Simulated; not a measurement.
# As2Zn2CuO8, r2SCAN: a self-consistent calculation at fixed positions

Program: an electronic-structure code (development build), plane waves with its own PAW datasets. The cell matches entry 1524665 of the Crystallography Open Database, at 0.969 times its volume per atom.

## Input

Lengths are in Å, energies in eV and positions fractional. Keys for the starting density, mixing and convergence are left out.

```yaml
crystal:
  lattice:
    - [5.03849356, 0.0, 0.0]
    - [0.37671942, 6.61393313, 0.0]
    - [-1.97368044, -1.69929429, 4.55646251]
  atoms:
    - { symbol: As, position: [0.8647, 0.2761, 0.138] }
    - { symbol: As, position: [0.1353, 0.7239, 0.862] }
    - { symbol: Zn, position: [0.2303, 0.1857, 0.7357] }
    - { symbol: Zn, position: [0.7697, 0.8143, 0.2643] }
    - { symbol: Cu, position: [0.5, 0.5, 0.5] }
    - { symbol: O, position: [0.6336, 0.1554, 0.7986] }
    - { symbol: O, position: [0.3664, 0.8446, 0.2014] }
    - { symbol: O, position: [0.1838, 0.3332, 0.129] }
    - { symbol: O, position: [0.8162, 0.6668, 0.871] }
    - { symbol: O, position: [0.733, 0.5045, 0.2921] }
    - { symbol: O, position: [0.267, 0.4955, 0.7079] }
    - { symbol: O, position: [0.9082, 0.1212, 0.3429] }
    - { symbol: O, position: [0.0918, 0.8788, 0.6571] }
kpoints:
  mp_grid: { grid: [4, 3, 4], shift: [0.0, 0.5, 0.5] }
magnetization:
  spin_polarized: false
scf:
  occupations: { method: fermi_dirac }
  lower_state_search: "off"
hamiltonian:
  pseudopotentials: { kind: paw }
  xc: r2scan
basis:
  ecutwfc: 500
```

## Result

- Free energy: -27557.2807 eV per cell, -2119.7908 eV per atom (its zero depends on the PAW datasets)
- Energy extrapolated to zero smearing: -27557.2188 eV per cell
- Valence electrons: 121
- k-points at the start of the run: 24
- Spin: not polarised

Electrons near each atom are the smooth valence density's integral over a sphere (radii in Å: As 1.40, Zn 1.40, Cu 1.40, O 0.95). The spheres may overlap, only waves up to 11 Å⁻¹ are summed, and the values aren't ionic charges.

| Atom | Electrons |
|---|---|
| As 1 | 17.02 |
| As 2 | 17.02 |
| Zn 3 | 11.64 |
| Zn 4 | 11.64 |
| Cu 5 | 19.03 |
| O 6 | 5.84 |
| O 7 | 5.84 |
| O 8 | 5.83 |
| O 9 | 5.83 |
| O 10 | 5.88 |
| O 11 | 5.88 |
| O 12 | 5.87 |
| O 13 | 5.87 |

Long-wave Fourier components of the smooth valence density, as its integral over the cell times exp(-iG·r), in electrons:

| h k l | d, Å | Re | Im |
|---|---|---|---|
| 0 1 0 | 6.197 | -15.7 | 0.00 |
| 1 0 0 | 4.652 | 6.70 | 0.00 |
| 0 0 1 | 4.556 | -0.96 | 0.00 |
| 0 1 -1 | 4.497 | 13.8 | 0.00 |
| 1 0 -1 | 4.135 | -10.6 | 0.00 |
| 1 1 -1 | 3.905 | 6.73 | 0.00 |
| 1 -1 0 | 3.880 | 14.4 | 0.00 |
| 1 1 0 | 3.580 | 16.5 | 0.00 |
| 0 1 1 | 3.179 | 6.16 | 0.00 |
| 0 2 -1 | 3.119 | -55.6 | 0.00 |
| 1 -1 -1 | 3.109 | -45.5 | 0.00 |
| 0 2 0 | 3.099 | -14.4 | 0.00 |
| 1 2 -1 | 2.831 | 20.0 | 0.00 |
| 1 -1 1 | 2.820 | -9.19 | 0.00 |

This state isn't known to be the ground state.
